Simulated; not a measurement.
# Ag6Se4Cs2, BLYP: a self-consistent calculation at fixed positions

Program: an electronic-structure code (development build), plane waves with its own PAW datasets. The cell is a known structure type with other elements put in, at an estimated volume. It was generated, and needn't be a real material.

## Input

Lengths are in Å, energies in eV and positions fractional. Keys for the starting density, mixing and convergence are left out.

```yaml
crystal:
  lattice:
    - [0.0, 4.395356, 0.0]
    - [8.304998, -2.197678, 0.0]
    - [3.580464, 0.0, -8.072165]
  atoms:
    - { symbol: Ag, position: [0.0568, 0.1136, 0.601] }
    - { symbol: Ag, position: [0.9432, 0.8864, 0.399] }
    - { symbol: Se, position: [0.5192, 0.0384, 0.7801] }
    - { symbol: Se, position: [0.4808, 0.9616, 0.2199] }
    - { symbol: Ag, position: [0.5922, 0.1844, 0.3559] }
    - { symbol: Ag, position: [0.4078, 0.8156, 0.6441] }
    - { symbol: Ag, position: [0.6891, 0.3782, 0.5587] }
    - { symbol: Ag, position: [0.3109, 0.6218, 0.4413] }
    - { symbol: Se, position: [0.1993, 0.3986, 0.3029] }
    - { symbol: Se, position: [0.8007, 0.6014, 0.6971] }
    - { symbol: Cs, position: [0.1358, 0.2716, 0.9531] }
    - { symbol: Cs, position: [0.8642, 0.7284, 0.0469] }
kpoints:
  mp_grid: { grid: [4, 3, 3], shift: [0.0, 0.0, 0.0] }
magnetization:
  spin_polarized: false
scf:
  occupations: { method: methfessel_paxton, width: 0.0361 }
  lower_state_search: "off"
hamiltonian:
  pseudopotentials: { kind: paw }
  xc: blyp
basis:
  ecutwfc: 420
```

## Result

- Free energy: -78938.3536 eV per cell, -6578.1961 eV per atom (its zero depends on the PAW datasets)
- Energy extrapolated to zero smearing: -78938.3536 eV per cell
- Valence electrons: 196
- k-points at the start of the run: 19
- Spin: not polarised

Electrons near each atom are the smooth valence density's integral over a sphere (radii in Å: Ag 1.40, Se 1.40, Cs 1.40). The spheres may overlap, only waves up to 11 Å⁻¹ are summed, and the values aren't ionic charges.

| Atom | Electrons |
|---|---|
| Ag 1 | 18.10 |
| Ag 2 | 18.10 |
| Se 3 | 15.10 |
| Se 4 | 15.10 |
| Ag 5 | 18.07 |
| Ag 6 | 18.07 |
| Ag 7 | 18.08 |
| Ag 8 | 18.08 |
| Se 9 | 15.04 |
| Se 10 | 15.04 |
| Cs 11 | 6.72 |
| Cs 12 | 6.72 |

Long-wave Fourier components of the smooth valence density, as its integral over the cell times exp(-iG·r), in electrons:

| h k l | d, Å | Re | Im |
|---|---|---|---|
| 0 0 1 | 8.072 | -73.8 | 0.00 |
| 0 1 0 | 7.592 | 18.5 | 0.00 |
| 0 1 1 | 7.168 | -3.55 | 0.00 |
| 0 1 -1 | 4.666 | 13.1 | 0.00 |
| 0 1 2 | 4.374 | -9.28 | 0.00 |
| 1 0 0 | 4.222 | -19.5 | 0.00 |
| 1 -1 0 | 4.222 | -19.5 | 0.00 |
| 0 2 1 | 4.142 | 24.7 | 0.00 |
| 0 0 2 | 4.036 | -12.3 | 0.00 |
| 1 0 1 | 3.928 | -13.0 | 0.00 |
| 1 -1 -1 | 3.928 | -13.0 | 0.00 |
| 0 2 0 | 3.796 | 6.53 | 0.00 |
| 0 2 2 | 3.584 | -24.3 | 0.00 |
| 1 0 -1 | 3.579 | 15.5 | 0.00 |

This state isn't known to be the ground state.
